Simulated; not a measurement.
# NdPd3, PBE with spin-orbit coupling: a self-consistent calculation at fixed positions

Program: an electronic-structure code (development build), plane waves with its own PAW datasets. The cell matches entry 1539751 of the Crystallography Open Database, at 1.018 times its volume per atom.

## Input

Lengths are in Å, energies in eV and positions fractional. Keys for the starting density, mixing and convergence are left out.

```yaml
crystal:
  lattice:
    - [4.14997964, 0.0, 0.0]
    - [0.0, 4.14997964, 0.0]
    - [0.0, 0.0, 4.14997964]
  atoms:
    - { symbol: Nd, position: [0.0, 0.0, 0.0], spin: 3, spin_axis: [0.0, 0.0, 1.0] }
    - { symbol: Pd, position: [0.0, 0.5, 0.5], spin: 1, spin_axis: [0.0, 0.0, 1.0] }
    - { symbol: Pd, position: [0.5, 0.0, 0.5], spin: 1, spin_axis: [0.0, 0.0, 1.0] }
    - { symbol: Pd, position: [0.5, 0.5, 0.0], spin: 1, spin_axis: [0.0, 0.0, 1.0] }
kpoints:
  mp_grid: { grid: [4, 4, 4], shift: [0.5, 0.5, 0.5] }
magnetization:
  noncollinear: true
  spin_orbit: true
scf:
  occupations: { method: fermi_dirac }
hamiltonian:
  pseudopotentials: { kind: paw_fr }
  xc: pbe
basis:
  ecutwfc: 420
```

## Result

- Free energy: -28265.8811 eV per cell, -7066.4703 eV per atom (its zero depends on the PAW datasets)
- Energy extrapolated to zero smearing: -28265.8110 eV per cell
- Valence electrons: 68
- k-points at the start of the run: 64 (the crystal's symmetry wasn't imposed)
- Spin: spinor wavefunctions
- Total spin moment of the cell: about (0.0, 0.0, 2.7) μB

Electrons near each atom are the smooth valence density's integral over a sphere (radii in Å: Nd 1.40, Pd 1.40). The spheres may overlap, only waves up to 11 Å⁻¹ are summed, and the values aren't ionic charges. The spin moments are the program's own, under a smooth weight round each atom that overlaps its neighbours', so an atom can show some of a neighbour's spin and they needn't add up to the total.

| Atom | Electrons | Spin moment (x, y, z), μB |
|---|---|---|
| Nd 1 | 11.68 | 0.00, 0.00, 2.63 |
| Pd 2 | 17.30 | 0.00, 0.00, -0.04 |
| Pd 3 | 17.30 | 0.00, 0.00, -0.04 |
| Pd 4 | 17.30 | 0.00, 0.00, -0.04 |

Long-wave Fourier components of the smooth valence density, as its integral over the cell times exp(-iG·r), in electrons:

| h k l | d, Å | Re | Im |
|---|---|---|---|
| 0 0 1 | 4.150 | -5.16 | 0.00 |
| 0 1 0 | 4.150 | -5.16 | 0.00 |
| 1 0 0 | 4.150 | -5.16 | 0.00 |
| 0 1 1 | 2.934 | -5.08 | 0.00 |
| 0 1 -1 | 2.934 | -5.08 | 0.00 |
| 1 0 1 | 2.934 | -5.08 | 0.00 |
| 1 0 -1 | 2.934 | -5.08 | 0.00 |
| 1 1 0 | 2.934 | -5.08 | 0.00 |
| 1 -1 0 | 2.934 | -5.09 | 0.00 |
| 1 1 1 | 2.396 | 32.7 | 0.00 |
| 1 1 -1 | 2.396 | 32.7 | 0.00 |
| 1 -1 1 | 2.396 | 32.7 | 0.00 |
| 1 -1 -1 | 2.396 | 32.7 | 0.00 |
| 0 0 2 | 2.075 | 26.8 | 0.00 |

This state isn't known to be the ground state. An open f shell has many self-consistent states, and a run often ends in a higher one.
